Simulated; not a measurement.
# YbTl, a composed functional: a self-consistent calculation at fixed positions

Program: an electronic-structure code (development build), plane waves with its own PAW datasets. The cell is a known structure type with other elements put in, at an estimated volume. It was generated, and needn't be a real material.

## Input

Lengths are in Å, energies in eV and positions fractional. Keys for the starting density, mixing and convergence are left out.

```yaml
crystal:
  lattice:
    - [0.0, 2.931506, 2.931506]
    - [2.931506, 0.0, 2.931506]
    - [2.931506, 2.931506, 0.0]
  atoms:
    - { symbol: Yb, position: [0.0, 0.0, 0.0] }
    - { symbol: Tl, position: [0.5, 0.5, 0.5] }
kpoints:
  mp_grid: { grid: [3, 3, 3], shift: [0, 0, 0] }
magnetization:
  spin_polarized: false
scf:
  occupations: { method: fermi_dirac, width: 0.0163 }
hamiltonian:
  pseudopotentials: { kind: paw }
  xc:
    exchange: pbe
    correlation: pbe
    exx: { coeff: 0.39, omega: 0.317 }
basis:
  ecutwfc: 420
```

## Result

The hybrid ran on the mesh above. Its free energy and density were then corrected to a 5×5×5 mesh, by adding the change that a PBE run showed between the two meshes.

- Free energy: -25242.5119 eV per cell, -12621.2559 eV per atom (its zero depends on the PAW datasets)
- Valence electrons: 37
- k-points at the start of the run: 4
- Spin: not polarised

Electrons near each atom are the smooth valence density's integral over a sphere (radii in Å: Yb 1.40, Tl 1.40). The spheres may overlap, only waves up to 11 Å⁻¹ are summed, and the values aren't ionic charges.

| Atom | Electrons |
|---|---|
| Yb 1 | 22.25 |
| Tl 2 | 11.54 |

Long-wave Fourier components of the smooth valence density, as its integral over the cell times exp(-iG·r), in electrons:

| h k l | d, Å | Re | Im |
|---|---|---|---|
| 0 1 0 | 3.385 | 9.86 | 0.00 |
| 1 0 0 | 3.385 | 9.86 | 0.00 |
| 0 0 1 | 3.385 | 9.86 | 0.00 |
| 1 1 1 | 3.385 | 9.86 | 0.00 |
| 0 1 1 | 2.932 | 22.9 | 0.00 |
| 1 0 1 | 2.932 | 22.9 | 0.00 |
| 1 1 0 | 2.932 | 22.9 | 0.00 |
| 1 -1 0 | 2.073 | 16.6 | 0.00 |
| 0 1 -1 | 2.073 | 16.6 | 0.00 |
| 1 0 -1 | 2.073 | 16.6 | 0.00 |
| 1 2 1 | 2.073 | 16.6 | 0.00 |
| 2 1 1 | 2.073 | 16.6 | 0.00 |
| 1 1 2 | 2.073 | 16.6 | 0.00 |
| 0 2 1 | 1.768 | 7.49 | 0.00 |

This state isn't known to be the ground state.
